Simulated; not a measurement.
# Y4V4O16, r2SCAN: a self-consistent calculation at fixed positions

Program: an electronic-structure code (development build), plane waves with its own PAW datasets. The cell is strained, with displaced atoms. It was generated, and needn't be a real material.

## Input

Lengths are in Å, energies in eV and positions fractional. Keys for the starting density, mixing and convergence are left out.

```yaml
crystal:
  lattice:
    - [0.013231, 7.203758, 6.390694]
    - [3.595927, -3.59251, 3.19223]
    - [3.599612, 3.600968, -3.186826]
  atoms:
    - { symbol: "Y", position: [0.4375, 0.688527, 0.306138] }
    - { symbol: "Y", position: [0.93803, 0.186639, 0.817701] }
    - { symbol: "Y", position: [0.061671, 0.818017, 0.190614] }
    - { symbol: "Y", position: [0.561845, 0.31645, 0.687722] }
    - { symbol: V, position: [0.312435, 0.052896, 0.936693], spin: 2.0 }
    - { symbol: V, position: [0.81348, 0.559939, 0.432422], spin: 2.0 }
    - { symbol: V, position: [0.188226, 0.443287, 0.56002], spin: 2.0 }
    - { symbol: V, position: [0.68033, 0.931736, 0.070026], spin: 2.0 }
    - { symbol: O, position: [0.314234, 0.890952, 0.122591] }
    - { symbol: O, position: [0.825822, 0.37941, 0.614087] }
    - { symbol: O, position: [0.101613, 0.16319, 0.468434] }
    - { symbol: O, position: [0.601731, 0.664126, 0.960803] }
    - { symbol: O, position: [0.126782, 0.069264, 0.931364] }
    - { symbol: O, position: [0.63495, 0.560173, 0.429052] }
    - { symbol: O, position: [0.102162, 0.537416, 0.829885] }
    - { symbol: O, position: [0.597475, 0.031029, 0.337449] }
    - { symbol: O, position: [0.177943, 0.611913, 0.371532] }
    - { symbol: O, position: [0.681031, 0.119538, 0.872824] }
    - { symbol: O, position: [0.398094, 0.954629, 0.659572] }
    - { symbol: O, position: [0.899721, 0.469709, 0.16567] }
    - { symbol: O, position: [0.365548, 0.429286, 0.567785] }
    - { symbol: O, position: [0.863817, 0.94173, 0.073099] }
    - { symbol: O, position: [0.394987, 0.34092, 0.039006] }
    - { symbol: O, position: [0.906483, 0.836248, 0.532882] }
kpoints:
  mp_grid: { grid: [2, 3, 3], shift: [0.0, 0.5, 0.5] }
magnetization:
  spin_polarized: true
scf:
  occupations: { method: fermi_dirac, width: 0.0189 }
hamiltonian:
  pseudopotentials: { kind: paw }
  xc: r2scan
basis:
  ecutwfc: 500
```

## Result

- Free energy: -36240.9182 eV per cell, -1510.0383 eV per atom (its zero depends on the PAW datasets)
- Energy extrapolated to zero smearing: -36240.9182 eV per cell
- Valence electrons: 192
- k-points at the start of the run: 10
- Spin: collinear, with every site's spin moment under 0.01 μB

Electrons near each atom are the smooth valence density's integral over a sphere (radii in Å: Y 1.40, V 1.40, O 0.95). The spheres may overlap, only waves up to 11 Å⁻¹ are summed, and the values aren't ionic charges.

| Atom | Electrons |
|---|---|
| Y 1 | 8.81 |
| Y 2 | 8.83 |
| Y 3 | 8.82 |
| Y 4 | 8.80 |
| V 5 | 14.22 |
| V 6 | 14.42 |
| V 7 | 14.47 |
| V 8 | 14.36 |
| O 9 | 5.79 |
| O 10 | 5.72 |
| O 11 | 5.73 |
| O 12 | 5.78 |
| O 13 | 5.71 |
| O 14 | 5.76 |
| O 15 | 5.75 |
| O 16 | 5.78 |
| O 17 | 5.75 |
| O 18 | 5.69 |
| O 19 | 5.73 |
| O 20 | 5.77 |
| O 21 | 5.75 |
| O 22 | 5.72 |
| O 23 | 5.71 |
| O 24 | 5.72 |

Long-wave Fourier components of the smooth valence density, as its integral over the cell times exp(-iG·r), in electrons:

| h k l | d, Å | Re | Im |
|---|---|---|---|
| 1 0 0 | 9.561 | 0.47 | -0.70 |
| 0 0 1 | 5.747 | -0.54 | -1.56 |
| 0 1 0 | 5.745 | -0.03 | 0.75 |
| 1 0 1 | 5.095 | -0.21 | 0.10 |
| 1 -1 0 | 5.083 | -0.78 | 0.41 |
| 2 0 0 | 4.780 | -9.63 | -0.61 |
| 1 1 0 | 4.779 | -10.0 | -1.15 |
| 0 1 -1 | 4.773 | 10.2 | 0.65 |
| 1 0 -1 | 4.772 | -11.6 | -0.06 |
| 1 -1 1 | 4.490 | 0.33 | 0.33 |
| 1 1 -1 | 4.080 | 0.23 | -2.87 |
| 2 0 1 | 3.817 | 0.14 | 0.18 |
| 2 -1 0 | 3.807 | 0.26 | -0.62 |
| 2 -1 1 | 3.599 | -72.9 | 0.53 |

This state isn't known to be the ground state.
